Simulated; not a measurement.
# CoS4Sr2, r2SCAN with spin-orbit coupling: a self-consistent calculation at fixed positions

Program: an electronic-structure code (development build), plane waves with its own PAW datasets. The cell is a known structure type with other elements put in, at an estimated volume. It was generated, and needn't be a real material.

## Input

Lengths are in Å, energies in eV and positions fractional. Keys for the starting density, mixing and convergence are left out.

```yaml
crystal:
  lattice:
    - [0.0, 3.5144, 0.0]
    - [3.962339, -1.7572, 5.536086]
    - [3.057346, 0.0, -5.536086]
  atoms:
    - { symbol: Co, position: [0.0, 0.0, 0.0], spin: 3, spin_axis: [0.48344, 0.0, -0.87538] }
    - { symbol: S, position: [0.3622, 0.7244, 0.0228] }
    - { symbol: S, position: [0.6378, 0.2756, 0.9772] }
    - { symbol: S, position: [0.1045, 0.209, 0.4411] }
    - { symbol: S, position: [0.8955, 0.791, 0.5589] }
    - { symbol: Sr, position: [0.2569, 0.5138, 0.3095] }
    - { symbol: Sr, position: [0.7431, 0.4862, 0.6905] }
kpoints:
  mp_grid: { grid: [5, 3, 3], shift: [0.5, 0.5, 0.0] }
magnetization:
  noncollinear: true
  spin_orbit: true
scf:
  occupations: { method: cold, width: 0.0129 }
hamiltonian:
  pseudopotentials: { kind: paw_fr }
  xc: r2scan
basis:
  ecutwfc: 500
```

## Result

- Free energy: -15856.0973 eV per cell, -2265.1568 eV per atom (its zero depends on the PAW datasets)
- Energy extrapolated to zero smearing: -15856.0973 eV per cell
- Valence electrons: 61
- k-points at the start of the run: 23
- Spin: spinor wavefunctions
- Total spin moment of the cell: about (1.5, 0.0, -2.7) μB

Electrons near each atom are the smooth valence density's integral over a sphere (radii in Å: Co 1.39, S 1.32, Sr 1.40). The spheres may overlap, only waves up to 11 Å⁻¹ are summed, and the values aren't ionic charges. The spin moments are the program's own, under a smooth weight round each atom that overlaps its neighbours', so an atom can show some of a neighbour's spin and they needn't add up to the total.

| Atom | Electrons | Spin moment (x, y, z), μB |
|---|---|---|
| Co 1 | 16.01 | 1.09, 0.00, -1.98 |
| S 2 | 5.37 | 0.00, 0.00, 0.00 |
| S 3 | 5.37 | 0.00, 0.00, 0.00 |
| S 4 | 5.45 | 0.12, 0.00, -0.21 |
| S 5 | 5.45 | 0.12, 0.00, -0.21 |
| Sr 6 | 8.51 | 0.02, 0.00, -0.04 |
| Sr 7 | 8.51 | 0.02, 0.00, -0.04 |

Long-wave Fourier components of the smooth valence density, as its integral over the cell times exp(-iG·r), in electrons:

| h k l | d, Å | Re | Im |
|---|---|---|---|
| 0 1 0 | 6.145 | 0.60 | 0.00 |
| 0 0 1 | 5.708 | 10.2 | 0.00 |
| 0 1 -1 | 5.536 | 17.7 | 0.00 |
| 0 1 1 | 3.498 | 14.1 | 0.00 |
| 0 2 -1 | 3.380 | 11.6 | 0.00 |
| 1 0 0 | 3.379 | 13.5 | 0.00 |
| 1 -1 0 | 3.379 | 13.5 | 0.00 |
| 0 1 -2 | 3.160 | 15.4 | 0.00 |
| 0 2 0 | 3.072 | 11.8 | 0.00 |
| 1 0 -1 | 3.071 | 15.9 | 0.00 |
| 1 -1 1 | 3.071 | 15.9 | 0.00 |
| 0 0 2 | 2.854 | 13.9 | 0.00 |
| 0 2 -2 | 2.768 | -3.47 | 0.00 |
| 1 0 1 | 2.768 | -3.50 | 0.00 |

This state isn't known to be the ground state.
